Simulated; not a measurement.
# La3Ga7Co2, RPBE: a self-consistent calculation at fixed positions

Program: an electronic-structure code (development build), plane waves with its own PAW datasets. The cell is a known structure type with other elements put in, at an estimated volume. It was generated, and needn't be a real material.

## Input

Lengths are in Å, energies in eV and positions fractional. Keys for the starting density, mixing and convergence are left out.

```yaml
crystal:
  lattice:
    - [4.264097, 0.0, 0.0]
    - [2.132049, -12.820161, 0.0]
    - [0.0, 0.0, -4.273387]
  atoms:
    - { symbol: La, position: [0.1845, 0.631, 0.0] }
    - { symbol: La, position: [0.8155, 0.369, 0.0] }
    - { symbol: Ga, position: [0.0907, 0.8186, 0.5] }
    - { symbol: Ga, position: [0.9093, 0.1814, 0.5] }
    - { symbol: La, position: [0.5, 0.0, 0.5] }
    - { symbol: Ga, position: [0.0, 0.0, 0.0] }
    - { symbol: Ga, position: [0.2822, 0.4356, 0.5] }
    - { symbol: Ga, position: [0.7178, 0.5644, 0.5] }
    - { symbol: Ga, position: [0.4095, 0.181, 0.0] }
    - { symbol: Ga, position: [0.5905, 0.819, 0.0] }
    - { symbol: Co, position: [0.3717, 0.2566, 0.5] }
    - { symbol: Co, position: [0.6283, 0.7434, 0.5] }
kpoints:
  mp_grid: { grid: [4, 2, 4], shift: [0.0, 0.0, 0.0] }
magnetization:
  spin_polarized: false
scf:
  occupations: { method: fermi_dirac }
  lower_state_search: "off"
hamiltonian:
  pseudopotentials: { kind: paw }
  xc: rpbe
basis:
  ecutwfc: 420
```

## Result

- Free energy: -55566.8172 eV per cell, -4630.5681 eV per atom (its zero depends on the PAW datasets)
- Energy extrapolated to zero smearing: -55566.6705 eV per cell
- Valence electrons: 158
- k-points at the start of the run: 18
- Spin: not polarised

Electrons near each atom are the smooth valence density's integral over a sphere (radii in Å: La 1.40, Ga 1.40, Co 1.39). The spheres may overlap, only waves up to 11 Å⁻¹ are summed, and the values aren't ionic charges.

| Atom | Electrons |
|---|---|
| La 1 | 8.29 |
| La 2 | 8.29 |
| Ga 3 | 12.17 |
| Ga 4 | 12.17 |
| La 5 | 8.39 |
| Ga 6 | 11.94 |
| Ga 7 | 12.24 |
| Ga 8 | 12.24 |
| Ga 9 | 12.17 |
| Ga 10 | 12.17 |
| Co 11 | 17.00 |
| Co 12 | 17.00 |

Long-wave Fourier components of the smooth valence density, as its integral over the cell times exp(-iG·r), in electrons:

| h k l | d, Å | Re | Im |
|---|---|---|---|
| 0 1 0 | 12.820 | 5.52 | 0.00 |
| 0 2 0 | 6.410 | -26.8 | 0.00 |
| 0 3 0 | 4.273 | -17.5 | 0.00 |
| 0 0 1 | 4.273 | -33.6 | 0.00 |
| 1 0 0 | 4.206 | -15.2 | 0.00 |
| 1 1 0 | 4.206 | -15.2 | 0.00 |
| 0 1 1 | 4.054 | 16.6 | 0.00 |
| 0 1 -1 | 4.054 | 16.6 | 0.00 |
| 1 -1 0 | 3.816 | 26.6 | 0.00 |
| 1 2 0 | 3.816 | 26.6 | 0.00 |
| 0 2 1 | 3.556 | 17.7 | 0.00 |
| 0 2 -1 | 3.556 | 17.7 | 0.00 |
| 1 3 0 | 3.279 | 13.5 | 0.00 |
| 1 -2 0 | 3.279 | 13.5 | 0.00 |

This state isn't known to be the ground state.
